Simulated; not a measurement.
# P2Ag6O8, r2SCAN: a self-consistent calculation at fixed positions

Program: an electronic-structure code (development build), plane waves with its own PAW datasets. The cell is disordered. It was generated, and needn't be a real material.

## Input

Lengths are in Å, energies in eV and positions fractional. Keys for the starting density, mixing and convergence are left out.

```yaml
crystal:
  lattice:
    - [6.297623, 1.026553, 0.187905]
    - [0.083015, 5.898283, -0.646772]
    - [-0.773292, 0.146101, 6.577155]
  atoms:
    - { symbol: P, position: [0.765316, 0.323598, 0.263972] }
    - { symbol: P, position: [0.083165, 0.472041, 0.17408] }
    - { symbol: Ag, position: [0.787376, 0.134243, 0.633595] }
    - { symbol: Ag, position: [0.068047, 0.933645, 0.298329] }
    - { symbol: Ag, position: [0.481683, 0.009176, 0.152585] }
    - { symbol: Ag, position: [0.188654, 0.830745, 0.736931] }
    - { symbol: Ag, position: [0.403983, 0.440871, 0.472672] }
    - { symbol: Ag, position: [0.434523, 0.4432, 0.951833] }
    - { symbol: O, position: [0.947442, 0.745825, 0.975961] }
    - { symbol: O, position: [0.765955, 0.680962, 0.195119] }
    - { symbol: O, position: [0.436943, 0.092837, 0.723961] }
    - { symbol: O, position: [0.657907, 0.726047, 0.897797] }
    - { symbol: O, position: [0.438105, 0.850315, 0.474339] }
    - { symbol: O, position: [0.812029, 0.060794, 0.00115] }
    - { symbol: O, position: [0.878689, 0.465115, 0.849342] }
    - { symbol: O, position: [0.16077, 0.207764, 0.594267] }
kpoints:
  mp_grid: { grid: [3, 3, 3], shift: [0.0, 0.5, 0.5] }
magnetization:
  spin_polarized: false
scf:
  occupations: { method: fermi_dirac, width: 0.0672 }
  lower_state_search: "off"
hamiltonian:
  pseudopotentials: { kind: paw }
  xc: r2scan
basis:
  ecutwfc: 500
```

## Result

- Free energy: -51656.2214 eV per cell, -3228.5138 eV per atom (its zero depends on the PAW datasets)
- Energy extrapolated to zero smearing: -51656.1460 eV per cell
- Valence electrons: 172
- k-points at the start of the run: 14
- Spin: not polarised

Electrons near each atom are the smooth valence density's integral over a sphere (radii in Å: P 1.39, Ag 1.40, O 0.95). The spheres may overlap, only waves up to 11 Å⁻¹ are summed, and the values aren't ionic charges.

| Atom | Electrons |
|---|---|
| P 1 | 4.15 |
| P 2 | 4.12 |
| Ag 3 | 17.83 |
| Ag 4 | 17.87 |
| Ag 5 | 17.84 |
| Ag 6 | 17.85 |
| Ag 7 | 17.86 |
| Ag 8 | 17.86 |
| O 9 | 5.35 |
| O 10 | 5.40 |
| O 11 | 5.31 |
| O 12 | 5.27 |
| O 13 | 5.34 |
| O 14 | 5.38 |
| O 15 | 5.28 |
| O 16 | 5.33 |

Long-wave Fourier components of the smooth valence density, as the integral over the cell of the density times exp(-iG·r), in electrons:

| h k l | d, Å | Re | Im |
|---|---|---|---|
| 0 0 1 | 6.583 | 2.35 | 5.55 |
| 1 0 0 | 6.275 | -15.5 | -10.8 |
| 0 1 0 | 5.831 | 20.6 | 0.90 |
| 1 0 -1 | 4.706 | -6.56 | 11.5 |
| 1 1 0 | 4.672 | 29.4 | 18.8 |
| 0 1 -1 | 4.537 | -13.9 | 20.2 |
| 1 0 1 | 4.394 | -4.83 | 15.8 |
| 0 1 1 | 4.210 | -2.23 | 5.83 |
| 1 1 -1 | 4.027 | -19.5 | -13.5 |
| 1 -1 0 | 3.959 | 6.05 | -10.7 |
| 1 1 1 | 3.624 | -22.7 | 19.9 |
| 1 -1 1 | 3.405 | -6.70 | -20.5 |
| 1 -1 -1 | 3.381 | 5.30 | 0.81 |
| 0 0 2 | 3.291 | -2.68 | -6.67 |

This state isn't known to be the ground state.
